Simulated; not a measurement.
# H8Ru2Mg4, PBE: a self-consistent calculation at fixed positions

Program: an electronic-structure code (development build), plane waves with its own PAW datasets. The cell is a slab in vacuum. It was generated, and needn't be a real material.

## Input

Lengths are in Å, energies in eV and positions fractional. Keys for the starting density, mixing and convergence are left out.

```yaml
crystal:
  lattice:
    - [6.897279, 0.0, 0.0]
    - [0.005475, -4.726384, 0.0]
    - [0.0, 0.0, 15.860171]
  atoms:
    - { symbol: H, position: [0.496218, 0.523709, 0.118829] }
    - { symbol: H, position: [0.012767, 0.023423, 0.144668] }
    - { symbol: H, position: [0.004084, 0.484258, 0.144295] }
    - { symbol: H, position: [0.507464, 0.968893, 0.119687] }
    - { symbol: Ru, position: [0.500627, 0.749073, 0.190174] }
    - { symbol: Ru, position: [0.017197, 0.252704, 0.070219] }
    - { symbol: H, position: [0.271374, 0.730225, 0.202018] }
    - { symbol: H, position: [0.230083, 0.248917, 0.055707] }
    - { symbol: H, position: [0.761655, 0.235517, 0.056055] }
    - { symbol: H, position: [0.738966, 0.742279, 0.206584] }
    - { symbol: Mg, position: [0.786699, 0.762615, 0.06993] }
    - { symbol: Mg, position: [0.719495, 0.25124, 0.184358] }
    - { symbol: Mg, position: [0.294925, 0.266172, 0.18749] }
    - { symbol: Mg, position: [0.210758, 0.741826, 0.070707] }
kpoints:
  mp_grid: { grid: [3, 4, 1], shift: [0.5, 0.5, 0.0] }
magnetization:
  spin_polarized: false
scf:
  occupations: { method: fermi_dirac }
  lower_state_search: "off"
hamiltonian:
  pseudopotentials: { kind: paw }
  xc: pbe
basis:
  ecutwfc: 420
```

## Result

- Free energy: -19578.9742 eV per cell, -1398.4982 eV per atom (its zero depends on the PAW datasets)
- Energy extrapolated to zero smearing: -19578.9165 eV per cell
- Valence electrons: 80
- k-points at the start of the run: 6
- Spin: not polarised

Electrons near each atom are the smooth valence density's integral over a sphere (radii in Å: H 0.66, Ru 1.40, Mg 1.40). The spheres may overlap, only waves up to 11 Å⁻¹ are summed, and the values aren't ionic charges.

| Atom | Electrons |
|---|---|
| H 1 | 0.76 |
| H 2 | 0.72 |
| H 3 | 0.72 |
| H 4 | 0.77 |
| Ru 5 | 15.83 |
| Ru 6 | 15.77 |
| H 7 | 0.74 |
| H 8 | 0.81 |
| H 9 | 0.67 |
| H 10 | 0.70 |
| Mg 11 | 8.94 |
| Mg 12 | 8.99 |
| Mg 13 | 9.04 |
| Mg 14 | 9.03 |

Long-wave Fourier components of the smooth valence density, as the integral over the cell of the density times exp(-iG·r), in electrons:

| h k l | d, Å | Re | Im |
|---|---|---|---|
| 0 0 1 | 15.860 | 50.4 | -53.2 |
| 0 0 2 | 7.930 | -2.98 | -55.4 |
| 1 0 0 | 6.897 | -0.04 | -1.37 |
| 1 0 1 | 6.325 | 9.23 | 8.12 |
| 1 0 -1 | 6.325 | 10.4 | -10.5 |
| 0 0 3 | 5.287 | -24.3 | -20.6 |
| 1 0 2 | 5.204 | 22.7 | -2.14 |
| 1 0 -2 | 5.204 | 24.5 | 0.56 |
| 0 1 0 | 4.726 | -1.05 | 0.08 |
| 0 1 1 | 4.529 | -0.86 | 1.47 |
| 0 1 -1 | 4.529 | 0.18 | -0.56 |
| 1 0 3 | 4.196 | 17.3 | -22.3 |
| 1 0 -3 | 4.196 | 19.4 | 21.4 |
| 0 1 2 | 4.060 | 0.52 | 2.63 |

This state isn't known to be the ground state.
